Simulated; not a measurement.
# PbO6Re, r2SCAN with spin-orbit coupling: a self-consistent calculation at fixed positions

Program: an electronic-structure code (development build), plane waves with its own PAW datasets. The cell is a known structure type with other elements put in, then strained and with its atoms displaced. It was generated, and needn't be a real material.

## Input

Lengths are in Å, energies in eV and positions fractional. Keys for the starting density, mixing and convergence are left out.

```yaml
crystal:
  lattice:
    - [2.437079, 4.246975, -0.022381]
    - [-2.449442, 4.254113, 0.005986]
    - [-0.02156, -2.842262, 4.429996]
  atoms:
    - { symbol: Pb, position: [0.486572, 0.551866, 0.504948] }
    - { symbol: O, position: [0.195486, 0.590585, 0.722291] }
    - { symbol: O, position: [0.910293, 0.195398, 0.726227] }
    - { symbol: O, position: [0.637963, 0.880332, 0.759441] }
    - { symbol: O, position: [0.791026, 0.388934, 0.262109] }
    - { symbol: O, position: [0.107585, 0.737141, 0.18753] }
    - { symbol: O, position: [0.358422, 0.107418, 0.234618] }
    - { symbol: Re, position: [0.002376, 0.98045, 0.978117], spin: 2, spin_axis: [-0.0041, -0.54, 0.84165] }
kpoints:
  mp_grid: { grid: [5, 5, 4], shift: [0.0, 0.0, 0.5] }
magnetization:
  noncollinear: true
  spin_orbit: true
scf:
  occupations: { method: fermi_dirac }
hamiltonian:
  pseudopotentials: { kind: paw_fr }
  xc: r2scan
basis:
  ecutwfc: 500
```

## Result

- Free energy: -26144.7579 eV per cell, -3268.0947 eV per atom (its zero depends on the PAW datasets)
- Energy extrapolated to zero smearing: -26144.7358 eV per cell
- Valence electrons: 65
- k-points at the start of the run: 100
- Spin: spinor wavefunctions
- Total spin moment of the cell: about (0.0, -0.5, 0.8) μB

Electrons near each atom are the smooth valence density's integral over a sphere (radii in Å: Pb 1.40, O 0.95, Re 1.40). The spheres may overlap, only waves up to 11 Å⁻¹ are summed, and the values aren't ionic charges. The spin moments are the program's own, under a smooth weight round each atom that overlaps its neighbours', so an atom can show some of a neighbour's spin and they needn't add up to the total.

| Atom | Electrons | Spin moment (x, y, z), μB |
|---|---|---|
| Pb 1 | 12.87 | 0.00, -0.01, 0.02 |
| O 2 | 5.76 | 0.00, -0.08, 0.12 |
| O 3 | 5.77 | 0.00, -0.02, 0.03 |
| O 4 | 6.04 | 0.00, -0.01, 0.01 |
| O 5 | 5.63 | 0.00, -0.29, 0.46 |
| O 6 | 5.97 | 0.00, -0.01, 0.01 |
| O 7 | 5.73 | 0.00, -0.12, 0.19 |
| Re 8 | 15.73 | 0.00, 0.02, -0.03 |

Long-wave Fourier components of the smooth valence density, as its integral over the cell times exp(-iG·r), in electrons:

| h k l | d, Å | Re | Im |
|---|---|---|---|
| 0 0 1 | 4.424 | 1.41 | 2.16 |
| 1 1 -1 | 4.053 | 4.40 | 2.94 |
| 0 1 0 | 4.050 | 2.03 | 4.30 |
| 1 0 0 | 4.017 | 5.60 | -1.37 |
| 1 0 -1 | 3.587 | 21.4 | -2.56 |
| 1 1 0 | 3.573 | 17.6 | -0.10 |
| 0 1 -1 | 3.561 | 21.5 | -1.79 |
| 0 1 1 | 2.624 | 11.1 | 2.58 |
| 1 1 -2 | 2.620 | 10.4 | 0.27 |
| 1 0 1 | 2.596 | 10.0 | 0.70 |
| 1 2 -1 | 2.454 | -3.00 | -3.65 |
| 2 1 -1 | 2.448 | 4.07 | -1.38 |
| 1 -1 0 | 2.443 | 2.28 | 2.63 |
| 1 0 -2 | 2.261 | 1.25 | 0.12 |

This state isn't known to be the ground state.
